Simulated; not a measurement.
# O6NiMoPr2, r2SCAN: a self-consistent calculation at fixed positions

Program: an electronic-structure code (development build), plane waves with its own PAW datasets. The cell is a known structure type with other elements put in, at an estimated volume. It was generated, and needn't be a real material.

## Input

Lengths are in Å, energies in eV and positions fractional. Keys for the starting density, mixing and convergence are left out.

```yaml
crystal:
  lattice:
    - [0.0, 5.595951, 0.0]
    - [5.595951, 0.0, 0.0]
    - [2.797975, 2.797975, -3.980886]
  atoms:
    - { symbol: O, position: [0.2426, 0.2426, 0.5148] }
    - { symbol: O, position: [0.7574, 0.7574, 0.4852] }
    - { symbol: Ni, position: [0.5, 0.5, 0.0] }
    - { symbol: Mo, position: [0.0, 0.0, 0.0] }
    - { symbol: Pr, position: [0.75, 0.25, 0.5] }
    - { symbol: Pr, position: [0.25, 0.75, 0.5] }
    - { symbol: O, position: [0.2187, 0.2689, 0.0] }
    - { symbol: O, position: [0.2689, 0.7813, 0.0] }
    - { symbol: O, position: [0.7813, 0.7311, 0.0] }
    - { symbol: O, position: [0.7311, 0.2187, 0.0] }
kpoints:
  mp_grid: { grid: [4, 4, 5], shift: [0.0, 0.0, 0.0] }
magnetization:
  spin_polarized: false
scf:
  occupations: { method: tetrahedron }
  lower_state_search: standard
hamiltonian:
  pseudopotentials: { kind: paw }
  xc: r2scan
basis:
  ecutwfc: 500
```

## Result

- Free energy: -28127.0376 eV per cell, -2812.7038 eV per atom (its zero depends on the PAW datasets)
- Valence electrons: 94
- k-points at the start of the run: 42
- Spin: not polarised

Electrons near each atom are the smooth valence density's integral over a sphere (radii in Å: O 0.95, Ni 1.38, Mo 1.40, Pr 1.40). The spheres may overlap, only waves up to 11 Å⁻¹ are summed, and the values aren't ionic charges.

| Atom | Electrons |
|---|---|
| O 1 | 5.75 |
| O 2 | 5.75 |
| Ni 3 | 17.89 |
| Mo 4 | 13.77 |
| Pr 5 | 10.26 |
| Pr 6 | 10.26 |
| O 7 | 5.75 |
| O 8 | 5.75 |
| O 9 | 5.75 |
| O 10 | 5.75 |

Long-wave Fourier components of the smooth valence density, as its integral over the cell times exp(-iG·r), in electrons:

| h k l | d, Å | Re | Im |
|---|---|---|---|
| 0 1 0 | 4.578 | -4.01 | 0.00 |
| 0 1 1 | 4.578 | -4.01 | 0.00 |
| 1 0 0 | 4.578 | -4.01 | 0.00 |
| 1 0 1 | 4.578 | -4.01 | 0.00 |
| 0 0 1 | 3.981 | 19.6 | 0.00 |
| 1 1 1 | 3.957 | 19.1 | 0.00 |
| 1 -1 0 | 3.957 | 19.1 | 0.00 |
| 1 1 0 | 2.806 | 21.4 | 0.00 |
| 1 1 2 | 2.806 | 21.4 | 0.00 |
| 1 -1 1 | 2.806 | 21.4 | 0.00 |
| 1 -1 -1 | 2.806 | 21.4 | 0.00 |
| 0 2 1 | 2.798 | 22.6 | 0.00 |
| 2 0 1 | 2.798 | 22.6 | 0.00 |
| 0 1 2 | 2.398 | -6.70 | 0.00 |

This state isn't known to be the ground state.
